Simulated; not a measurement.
# Cd4F6K4, a composed functional: a self-consistent calculation at fixed positions

Program: an electronic-structure code (development build), plane waves with its own PAW datasets. The cell is a known structure type with other elements put in, at an estimated volume. It was generated, and needn't be a real material.

## Input

Lengths are in Å, energies in eV and positions fractional. Keys for the starting density, mixing and convergence are left out.

```yaml
crystal:
  lattice:
    - [6.57399, 0.0, 0.0]
    - [0.0, 6.887476, 0.0]
    - [-2.957742, 0.0, 6.064278]
  atoms:
    - { symbol: Cd, position: [0.33, 0.1243, 0.0676] }
    - { symbol: Cd, position: [0.67, 0.6243, 0.4324] }
    - { symbol: Cd, position: [0.67, 0.8757, 0.9324] }
    - { symbol: Cd, position: [0.33, 0.3757, 0.5676] }
    - { symbol: F, position: [0.3984, 0.3856, 0.2673] }
    - { symbol: F, position: [0.6016, 0.8856, 0.2327] }
    - { symbol: F, position: [0.6016, 0.6144, 0.7327] }
    - { symbol: F, position: [0.3984, 0.1144, 0.7673] }
    - { symbol: K, position: [0.1809, 0.8502, 0.4224] }
    - { symbol: K, position: [0.8191, 0.3502, 0.0776] }
    - { symbol: K, position: [0.8191, 0.1498, 0.5776] }
    - { symbol: K, position: [0.1809, 0.6498, 0.9224] }
    - { symbol: F, position: [0.0, 0.0, 0.0] }
    - { symbol: F, position: [0.0, 0.5, 0.5] }
kpoints:
  mp_grid: { grid: [3, 3, 3], shift: [0.0, 0.0, 0.0] }
magnetization:
  spin_polarized: false
scf:
  occupations: { method: fermi_dirac }
  lower_state_search: "off"
hamiltonian:
  pseudopotentials: { kind: paw }
  xc: { exchange: rpw86, correlation: lda }
total_charge: -2
basis:
  ecutwfc: 420
```

## Result

- Free energy: -44660.9338 eV per cell, -3190.0667 eV per atom (its zero depends on the PAW datasets)
- Energy extrapolated to zero smearing: -44660.8853 eV per cell
- Valence electrons: 160
- k-points at the start of the run: 10
- Spin: not polarised

Electrons near each atom are the smooth valence density's integral over a sphere (radii in Å: Cd 1.40, F 0.96, K 1.40). The spheres may overlap, only waves up to 11 Å⁻¹ are summed, and the values aren't ionic charges.

| Atom | Electrons |
|---|---|
| Cd 1 | 18.95 |
| Cd 2 | 18.95 |
| Cd 3 | 18.95 |
| Cd 4 | 18.95 |
| F 5 | 6.76 |
| F 6 | 6.76 |
| F 7 | 6.76 |
| F 8 | 6.76 |
| K 9 | 7.92 |
| K 10 | 7.92 |
| K 11 | 7.92 |
| K 12 | 7.92 |
| F 13 | 6.76 |
| F 14 | 6.76 |

Long-wave Fourier components of the smooth valence density, as its integral over the cell times exp(-iG·r), in electrons:

| h k l | d, Å | Re | Im |
|---|---|---|---|
| 1 0 0 | 5.909 | -30.0 | 0.00 |
| 0 1 1 | 4.551 | 43.9 | 0.00 |
| 0 1 -1 | 4.551 | 43.9 | 0.00 |
| 1 1 0 | 4.484 | -31.6 | 0.00 |
| 1 -1 0 | 4.484 | 31.6 | 0.00 |
| 1 1 -1 | 4.367 | -2.98 | 0.00 |
| 1 -1 -1 | 4.367 | -2.98 | 0.00 |
| 0 2 0 | 3.444 | 8.35 | 0.00 |
| 1 0 -2 | 3.362 | 35.2 | 0.00 |
| 1 1 1 | 3.141 | -21.5 | 0.00 |
| 1 -1 1 | 3.141 | -21.5 | 0.00 |
| 0 0 2 | 3.032 | 36.9 | 0.00 |
| 1 1 -2 | 3.021 | -10.9 | 0.00 |
| 1 -1 -2 | 3.021 | 10.9 | 0.00 |

This state isn't known to be the ground state.
